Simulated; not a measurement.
# Co2, PBE: a self-consistent calculation at fixed positions

Program: an electronic-structure code (development build), plane waves with its own PAW datasets. The cell is a known structure type with other elements put in, at an estimated volume. It was generated, and needn't be a real material.

## Input

Lengths are in Å, energies in eV and positions fractional. Keys for the starting density, mixing and convergence are left out.

```yaml
crystal:
  lattice:
    - [2.507004, 0.0, 0.0]
    - [-1.253497, 2.171131, 0.0]
    - [0.0, 0.0, 3.969906]
  atoms:
    - { symbol: Co, position: [0.33333, 0.66667, 0.25] }
    - { symbol: Co, position: [0.66666, 0.33333, 0.75] }
kpoints:
  mp_grid: { grid: [8, 8, 5], shift: [0.0, 0.0, 0.0] }
magnetization:
  spin_polarized: false
scf:
  occupations: { method: fermi_dirac }
  lower_state_search: "off"
hamiltonian:
  pseudopotentials: { kind: paw }
  xc: pbe
basis:
  ecutwfc: 420
```

## Result

- Free energy: -10251.9139 eV per cell, -5125.9570 eV per atom (its zero depends on the PAW datasets)
- Energy extrapolated to zero smearing: -10251.8121 eV per cell
- Valence electrons: 34
- k-points at the start of the run: 30
- Spin: not polarised

Electrons near each atom are the smooth valence density's integral over a sphere (radii in Å: Co 1.39). The spheres may overlap, only waves up to 11 Å⁻¹ are summed, and the values aren't ionic charges.

| Atom | Electrons |
|---|---|
| Co 1 | 17.06 |
| Co 2 | 17.06 |

Long-wave Fourier components of the smooth valence density, as its integral over the cell times exp(-iG·r), in electrons:

| h k l | d, Å | Re | Im |
|---|---|---|---|
| 1 -1 0 | 2.171 | -10.2 | 0.00 |
| 0 1 0 | 2.171 | -10.2 | 0.00 |
| 1 0 0 | 2.171 | -10.2 | 0.00 |
| 0 0 2 | 1.985 | -18.9 | 0.00 |
| 1 -1 1 | 1.905 | 15.8 | 0.00 |
| 1 -1 -1 | 1.905 | -15.8 | 0.00 |
| 0 1 1 | 1.905 | 15.8 | 0.00 |
| 0 1 -1 | 1.905 | -15.8 | 0.00 |
| 1 0 1 | 1.905 | -15.8 | 0.00 |
| 1 0 -1 | 1.905 | 15.8 | 0.00 |
| 0 1 2 | 1.465 | 6.86 | 0.00 |
| 0 1 -2 | 1.465 | 6.86 | 0.00 |
| 1 0 2 | 1.465 | 6.86 | 0.00 |
| 1 0 -2 | 1.465 | 6.86 | 0.00 |

This state isn't known to be the ground state.
